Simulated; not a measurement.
# N8, PBE: a self-consistent calculation at fixed positions

Program: an electronic-structure code (development build), plane waves with its own PAW datasets. The cell is strained, with displaced atoms. It was generated, and needn't be a real material.

## Input

Lengths are in Å, energies in eV and positions fractional. Keys for the starting density, mixing and convergence are left out.

```yaml
crystal:
  lattice:
    - [5.69114298, -0.02166827, 0.05752117]
    - [-0.02166827, 5.82663384, -0.00515637]
    - [0.05752117, -0.00515637, 5.71373961]
  atoms:
    - { symbol: "N", position: [0.03950022, 0.05742288, 0.06185523] }
    - { symbol: "N", position: [0.44598418, 0.94208295, 0.5507835] }
    - { symbol: "N", position: [0.55245309, 0.44871748, 0.95004099] }
    - { symbol: "N", position: [0.95137752, 0.55676963, 0.43718437] }
    - { symbol: "N", position: [0.93035443, 0.93930631, 0.93292195] }
    - { symbol: "N", position: [0.54982634, 0.05137555, 0.44376514] }
    - { symbol: "N", position: [0.44069721, 0.55837097, 0.04441166] }
    - { symbol: "N", position: [0.06216877, 0.463721, 0.54422423] }
kpoints:
  mp_grid: { grid: [3, 3, 3], shift: [0.5, 0.0, 0.5] }
magnetization:
  spin_polarized: false
scf:
  occupations: { method: fermi_dirac, width: 0.0234 }
  lower_state_search: "off"
hamiltonian:
  pseudopotentials: { kind: paw }
  xc: pbe
basis:
  ecutwfc: 420
```

## Result

- Free energy: -3071.0190 eV per cell, -383.8774 eV per atom (its zero depends on the PAW datasets)
- Energy extrapolated to zero smearing: -3071.0190 eV per cell
- Valence electrons: 40
- k-points at the start of the run: 14
- Spin: not polarised

Electrons near each atom are the smooth valence density's integral over a sphere (radii in Å: N 1.02). The spheres may overlap, only waves up to 11 Å⁻¹ are summed, and the values aren't ionic charges.

| Atom | Electrons |
|---|---|
| N 1 | 5.20 |
| N 2 | 5.71 |
| N 3 | 5.74 |
| N 4 | 5.75 |
| N 5 | 5.20 |
| N 6 | 5.71 |
| N 7 | 5.74 |
| N 8 | 5.75 |

Long-wave Fourier components of the smooth valence density, as its integral over the cell times exp(-iG·r), in electrons:

| h k l | d, Å | Re | Im |
|---|---|---|---|
| 0 1 0 | 5.827 | -0.25 | 0.98 |
| 0 0 1 | 5.713 | -0.12 | -0.35 |
| 1 0 0 | 5.690 | -0.10 | 0.14 |
| 1 -1 0 | 4.086 | -0.39 | 0.84 |
| 0 1 -1 | 4.083 | 0.16 | -0.52 |
| 0 1 1 | 4.076 | -0.72 | -0.17 |
| 1 0 1 | 4.073 | -0.36 | 0.46 |
| 1 1 0 | 4.056 | -0.20 | 1.24 |
| 1 0 -1 | 3.991 | -0.15 | 1.34 |
| 1 -1 1 | 3.349 | 23.3 | 1.41 |
| 1 1 1 | 3.328 | 22.7 | 0.48 |
| 1 -1 -1 | 3.299 | 23.2 | 0.11 |
| 1 1 -1 | 3.287 | 23.4 | -0.59 |
| 0 2 0 | 2.913 | 19.4 | -0.60 |

This state isn't known to be the ground state.
